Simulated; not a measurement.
# Ba2Ca4Ir2, PBEsol with spin-orbit coupling: a self-consistent calculation at fixed positions

Program: an electronic-structure code (development build), plane waves with its own PAW datasets. The cell is a known structure type with other elements put in, at an estimated volume. It was generated, and needn't be a real material.

## Input

Lengths are in Å, energies in eV and positions fractional. Keys for the starting density, mixing and convergence are left out.

```yaml
crystal:
  lattice:
    - [4.450952, 0.0, 0.0]
    - [2.225476, -5.779812, 0.0]
    - [0.0, 0.0, -8.09264]
  atoms:
    - { symbol: Ba, position: [0.05421, 0.89158, 0.75] }
    - { symbol: Ba, position: [0.94579, 0.10842, 0.25] }
    - { symbol: Ca, position: [0.33619, 0.32762, 0.94503] }
    - { symbol: Ca, position: [0.66381, 0.67238, 0.44503] }
    - { symbol: Ca, position: [0.66381, 0.67238, 0.05497] }
    - { symbol: Ca, position: [0.33619, 0.32762, 0.55497] }
    - { symbol: Ir, position: [0.78136, 0.43728, 0.75], spin: 1, spin_axis: [0.0, 0.0, -1.0] }
    - { symbol: Ir, position: [0.21864, 0.56272, 0.25], spin: 1, spin_axis: [0.0, 0.0, -1.0] }
kpoints:
  mp_grid: { grid: [4, 3, 3], shift: [0.5, 0.5, 0.0] }
magnetization:
  noncollinear: true
  spin_orbit: true
scf:
  occupations: { method: fermi_dirac, width: 0.0881 }
hamiltonian:
  pseudopotentials: { kind: paw_fr }
  xc: pbesol
basis:
  ecutwfc: 420
```

## Result

- Free energy: -42570.5573 eV per cell, -5321.3197 eV per atom (its zero depends on the PAW datasets)
- Energy extrapolated to zero smearing: -42570.4978 eV per cell
- Valence electrons: 94
- k-points at the start of the run: 12
- Spin: spinor wavefunctions, with every site's spin moment under 0.01 μB

Electrons near each atom are the smooth valence density's integral over a sphere (radii in Å: Ba 1.40, Ca 1.40, Ir 1.40). The spheres may overlap, only waves up to 11 Å⁻¹ are summed, and the values aren't ionic charges.

| Atom | Electrons |
|---|---|
| Ba 1 | 7.45 |
| Ba 2 | 7.45 |
| Ca 3 | 8.74 |
| Ca 4 | 8.74 |
| Ca 5 | 8.74 |
| Ca 6 | 8.74 |
| Ir 7 | 16.05 |
| Ir 8 | 16.05 |

Long-wave Fourier components of the smooth valence density, as its integral over the cell times exp(-iG·r), in electrons:

| h k l | d, Å | Re | Im |
|---|---|---|---|
| 0 1 0 | 5.780 | -31.6 | 0.00 |
| 0 1 1 | 4.703 | 11.8 | 0.00 |
| 0 1 -1 | 4.703 | -11.8 | 0.00 |
| 1 0 0 | 4.154 | 0.74 | 0.00 |
| 1 1 0 | 4.154 | 0.74 | 0.00 |
| 0 0 2 | 4.046 | -14.5 | 0.00 |
| 1 0 1 | 3.695 | -12.7 | 0.00 |
| 1 0 -1 | 3.695 | 12.7 | 0.00 |
| 1 1 1 | 3.695 | 12.7 | 0.00 |
| 1 1 -1 | 3.695 | -12.7 | 0.00 |
| 0 1 2 | 3.315 | 5.17 | 0.00 |
| 0 1 -2 | 3.315 | 5.17 | 0.00 |
| 1 2 0 | 2.913 | 14.5 | 0.00 |
| 1 -1 0 | 2.913 | 14.5 | 0.00 |

This state isn't known to be the ground state.
